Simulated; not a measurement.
# F6Br2, r2SCAN: a self-consistent calculation at fixed positions

Program: an electronic-structure code (development build), plane waves with its own PAW datasets. The cell matches entry 1536698 of the Crystallography Open Database, at 1.009 times its volume per atom.

## Input

Lengths are in Å, energies in eV and positions fractional. Keys for the starting density, mixing and convergence are left out.

```yaml
crystal:
  lattice:
    - [2.66577269, 3.66387008, 0.0]
    - [2.66577269, -3.66387008, 0.0]
    - [0.0, 0.0, -6.64462023]
  atoms:
    - { symbol: F, position: [0.1177, 0.8823, 0.032] }
    - { symbol: F, position: [0.8823, 0.1177, 0.532] }
    - { symbol: F, position: [0.5642, 0.4358, 0.7832] }
    - { symbol: F, position: [0.4358, 0.5642, 0.2832] }
    - { symbol: F, position: [0.2412, 0.7588, 0.6948] }
    - { symbol: F, position: [0.7588, 0.2412, 0.1948] }
    - { symbol: Br, position: [0.3415, 0.6585, 0.928] }
    - { symbol: Br, position: [0.6585, 0.3415, 0.428] }
kpoints:
  mp_grid: { grid: [4, 4, 3], shift: [0.0, 0.0, 0.0] }
magnetization:
  spin_polarized: false
scf:
  occupations: { method: fermi_dirac, width: 0.0209 }
  lower_state_search: "off"
hamiltonian:
  pseudopotentials: { kind: paw }
  xc: r2scan
basis:
  ecutwfc: 500
```

## Result

- Free energy: -10434.0887 eV per cell, -1304.2611 eV per atom (its zero depends on the PAW datasets)
- Energy extrapolated to zero smearing: -10434.0887 eV per cell
- Valence electrons: 56
- k-points at the start of the run: 14
- Spin: not polarised

Electrons near each atom are the smooth valence density's integral over a sphere (radii in Å: F 0.96, Br 1.40). The spheres may overlap, only waves up to 11 Å⁻¹ are summed, and the values aren't ionic charges.

| Atom | Electrons |
|---|---|
| F 1 | 6.72 |
| F 2 | 6.72 |
| F 3 | 6.70 |
| F 4 | 6.70 |
| F 5 | 6.73 |
| F 6 | 6.73 |
| Br 7 | 7.03 |
| Br 8 | 7.03 |

Long-wave Fourier components of the smooth valence density, as its integral over the cell times exp(-iG·r), in electrons:

| h k l | d, Å | Re | Im |
|---|---|---|---|
| 0 1 0 | 4.311 | -6.01 | 0.00 |
| 1 0 0 | 4.311 | -6.01 | 0.00 |
| 1 -1 0 | 3.664 | -5.10 | 0.00 |
| 0 1 1 | 3.617 | -7.25 | 7.90 |
| 0 1 -1 | 3.617 | 7.25 | 7.90 |
| 1 0 1 | 3.617 | 7.25 | -7.90 |
| 1 0 -1 | 3.617 | -7.25 | -7.90 |
| 0 0 2 | 3.322 | -4.76 | -2.24 |
| 1 -1 1 | 3.208 | 4.59 | -7.37 |
| 1 -1 -1 | 3.208 | -4.59 | -7.37 |
| 1 1 0 | 2.666 | 33.6 | 0.00 |
| 0 1 2 | 2.632 | 13.5 | -8.66 |
| 0 1 -2 | 2.632 | 13.5 | 8.66 |
| 1 0 2 | 2.632 | 13.5 | -8.66 |

This state isn't known to be the ground state.
